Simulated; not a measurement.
# PtGe2, PBE: a self-consistent calculation at fixed positions

Program: an electronic-structure code (development build), plane waves with its own PAW datasets. The cell is a known structure type with other elements put in, then strained and with its atoms displaced. It was generated, and needn't be a real material.

## Input

Lengths are in Å, energies in eV and positions fractional. Keys for the starting density, mixing and convergence are left out.

```yaml
crystal:
  lattice:
    - [3.323713, -0.040126, -0.036726]
    - [-1.696607, 2.80715, 0.090413]
    - [-0.060589, 0.137251, 5.19895]
  atoms:
    - { symbol: Pt, position: [0.978558, 0.018216, 0.972523] }
    - { symbol: Ge, position: [0.381716, 0.720945, 0.265534] }
    - { symbol: Ge, position: [0.63975, 0.295763, 0.736963] }
kpoints:
  mp_grid: { grid: [6, 6, 4], shift: [0.0, 0.0, 0.5] }
magnetization:
  spin_polarized: false
scf:
  occupations: { method: fermi_dirac, width: 0.0378 }
  lower_state_search: "off"
hamiltonian:
  pseudopotentials: { kind: paw }
  xc: pbe
basis:
  ecutwfc: 420
```

## Result

- Free energy: -21111.0781 eV per cell, -7037.0260 eV per atom (its zero depends on the PAW datasets)
- Energy extrapolated to zero smearing: -21111.0746 eV per cell
- Valence electrons: 46
- k-points at the start of the run: 72
- Spin: not polarised

Electrons near each atom are the smooth valence density's integral over a sphere (radii in Å: Pt 1.40, Ge 1.40). The spheres may overlap, only waves up to 11 Å⁻¹ are summed, and the values aren't ionic charges.

| Atom | Electrons |
|---|---|
| Pt 1 | 17.89 |
| Ge 2 | 13.23 |
| Ge 3 | 13.82 |

Long-wave Fourier components of the smooth valence density, as its integral over the cell times exp(-iG·r), in electrons:

| h k l | d, Å | Re | Im |
|---|---|---|---|
| 0 0 1 | 5.193 | 12.6 | 2.61 |
| 1 -1 0 | 2.883 | -0.10 | 2.77 |
| 1 0 0 | 2.824 | -2.63 | 2.27 |
| 0 1 0 | 2.784 | 5.76 | -0.95 |
| 0 0 2 | 2.596 | -8.53 | 3.49 |
| 1 -1 -1 | 2.571 | -4.59 | 0.81 |
| 0 1 1 | 2.508 | 26.0 | -0.51 |
| 1 0 1 | 2.489 | -2.85 | 3.59 |
| 1 -1 1 | 2.473 | 23.1 | 3.28 |
| 1 0 -1 | 2.473 | 22.1 | -1.09 |
| 0 1 -1 | 2.402 | -7.77 | -1.72 |
| 1 -1 -2 | 1.975 | 16.0 | -0.56 |
| 0 1 2 | 1.950 | 6.70 | 1.36 |
| 1 0 2 | 1.919 | 16.5 | 1.78 |

This state isn't known to be the ground state.
